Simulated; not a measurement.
# RbScS2, B3LYP: a self-consistent calculation at fixed positions

Program: an electronic-structure code (development build), plane waves with its own PAW datasets. The cell is strained, with displaced atoms. It was generated, and needn't be a real material.

## Input

Lengths are in Å, energies in eV and positions fractional. Keys for the starting density, mixing and convergence are left out.

```yaml
crystal:
  lattice:
    - [1.920551, 3.328857, 0.00381]
    - [-1.917316, 3.326989, -0.004251]
    - [0.014817, -2.219113, 7.565131]
  atoms:
    - { symbol: Rb, position: [0.017276, 0.983165, 0.991246] }
    - { symbol: Sc, position: [0.520052, 0.493812, 0.484265] }
    - { symbol: S, position: [0.240502, 0.24722, 0.695602] }
    - { symbol: S, position: [0.750234, 0.784546, 0.322944] }
kpoints:
  mp_grid: { grid: [3, 3, 1], shift: [0, 0, 0] }
magnetization:
  spin_polarized: false
scf:
  occupations: { method: fermi_dirac }
hamiltonian:
  pseudopotentials: { kind: paw }
  xc: b3lyp
basis:
  ecutwfc: 420
```

## Result

The hybrid ran on the mesh above. Its free energy and density were then corrected to a 6×6×3 mesh, by adding the change that a BLYP run showed between the two meshes.

- Free energy: -7241.7469 eV per cell, -1810.4367 eV per atom (its zero depends on the PAW datasets)
- Valence electrons: 32
- k-points at the start of the run: 5
- Spin: not polarised

Electrons near each atom are the smooth valence density's integral over a sphere (radii in Å: Rb 1.40, Sc 1.40, S 1.32). The spheres may overlap, only waves up to 11 Å⁻¹ are summed, and the values aren't ionic charges.

| Atom | Electrons |
|---|---|
| Rb 1 | 7.50 |
| Sc 2 | 9.46 |
| S 3 | 5.40 |
| S 4 | 5.51 |

Long-wave Fourier components of the smooth valence density, as its integral over the cell times exp(-iG·r), in electrons:

| h k l | d, Å | Re | Im |
|---|---|---|---|
| 0 0 1 | 7.565 | -6.24 | -0.22 |
| 0 0 2 | 3.783 | 7.25 | 2.61 |
| 1 1 -1 | 3.293 | -0.30 | 0.94 |
| 1 0 0 | 3.293 | -1.80 | 0.36 |
| 0 1 0 | 3.287 | -1.29 | 0.17 |
| 1 1 0 | 3.193 | 5.07 | -0.18 |
| 0 1 -1 | 3.193 | 5.25 | 0.09 |
| 1 0 -1 | 3.189 | 5.24 | -2.70 |
| 1 0 1 | 2.874 | 14.6 | -0.53 |
| 1 1 -2 | 2.871 | 13.7 | -1.90 |
| 0 1 1 | 2.863 | 14.1 | 0.73 |
| 0 1 -2 | 2.686 | 0.72 | 0.92 |
| 1 1 1 | 2.684 | 0.15 | -0.16 |
| 1 0 -2 | 2.678 | 1.09 | 1.50 |

This state isn't known to be the ground state.
